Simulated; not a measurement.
# Bi2Cu2Li2O8, r2SCAN: a self-consistent calculation at fixed positions

Program: an electronic-structure code (development build), plane waves with its own PAW datasets. The cell is a known structure type with other elements put in, at an estimated volume. It was generated, and needn't be a real material.

## Input

Lengths are in Å, energies in eV and positions fractional. Keys for the starting density, mixing and convergence are left out.

```yaml
crystal:
  lattice:
    - [0.0, 6.359548, 0.0]
    - [6.186603, 0.0, 0.0]
    - [3.093302, 3.179774, -4.788816]
  atoms:
    - { symbol: Bi, position: [0.625, 0.375, 0.25] }
    - { symbol: Bi, position: [0.375, 0.625, 0.75] }
    - { symbol: Cu, position: [0.0, 0.0, 0.0] }
    - { symbol: Cu, position: [0.5, 0.0, 0.0] }
    - { symbol: Li, position: [0.0, 0.0, 0.5] }
    - { symbol: Li, position: [0.0, 0.5, 0.5] }
    - { symbol: O, position: [0.25, 0.25, 0.5] }
    - { symbol: O, position: [0.75, 0.25, 0.5] }
    - { symbol: O, position: [0.75, 0.75, 0.5] }
    - { symbol: O, position: [0.25, 0.75, 0.5] }
    - { symbol: O, position: [0.25, 0.25, 0.0] }
    - { symbol: O, position: [0.25, 0.75, 0.0] }
    - { symbol: O, position: [0.75, 0.25, 0.0] }
    - { symbol: O, position: [0.75, 0.75, 0.0] }
kpoints:
  mp_grid: { grid: [4, 4, 4], shift: [0.0, 0.0, 0.5] }
magnetization:
  spin_polarized: false
scf:
  occupations: { method: fermi_dirac }
  lower_state_search: "off"
hamiltonian:
  pseudopotentials: { kind: paw }
  xc: r2scan
basis:
  ecutwfc: 500
```

## Result

- Free energy: -43034.3336 eV per cell, -3073.8810 eV per atom (its zero depends on the PAW datasets)
- Energy extrapolated to zero smearing: -43034.1758 eV per cell
- Valence electrons: 122
- k-points at the start of the run: 17
- Spin: not polarised

Electrons near each atom are the smooth valence density's integral over a sphere (radii in Å: Bi 1.40, Cu 1.40, Li 1.40, O 0.95). The spheres may overlap, only waves up to 11 Å⁻¹ are summed, and the values aren't ionic charges.

| Atom | Electrons |
|---|---|
| Bi 1 | 13.36 |
| Bi 2 | 13.36 |
| Cu 3 | 18.04 |
| Cu 4 | 18.04 |
| Li 5 | 2.77 |
| Li 6 | 2.77 |
| O 7 | 5.61 |
| O 8 | 5.61 |
| O 9 | 5.61 |
| O 10 | 5.61 |
| O 11 | 5.65 |
| O 12 | 5.65 |
| O 13 | 5.65 |
| O 14 | 5.65 |

Long-wave Fourier components of the smooth valence density, as its integral over the cell times exp(-iG·r), in electrons:

| h k l | d, Å | Re | Im |
|---|---|---|---|
| 1 0 0 | 5.298 | -11.6 | 0.00 |
| 1 0 1 | 5.298 | 11.6 | 0.00 |
| 0 1 0 | 5.197 | 17.8 | 0.00 |
| 0 1 1 | 5.197 | 17.8 | 0.00 |
| 0 0 1 | 4.789 | 28.6 | 0.00 |
| 1 1 0 | 3.254 | 16.5 | 0.00 |
| 1 1 2 | 3.254 | -16.5 | 0.00 |
| 1 -1 1 | 3.254 | -16.5 | 0.00 |
| 1 -1 -1 | 3.254 | 16.5 | 0.00 |
| 2 0 1 | 3.180 | 9.61 | 0.00 |
| 0 2 1 | 3.093 | 41.4 | 0.00 |
| 1 0 2 | 2.853 | 14.1 | 0.00 |
| 1 0 -1 | 2.853 | -14.1 | 0.00 |
| 0 1 2 | 2.837 | 38.7 | 0.00 |

This state isn't known to be the ground state.
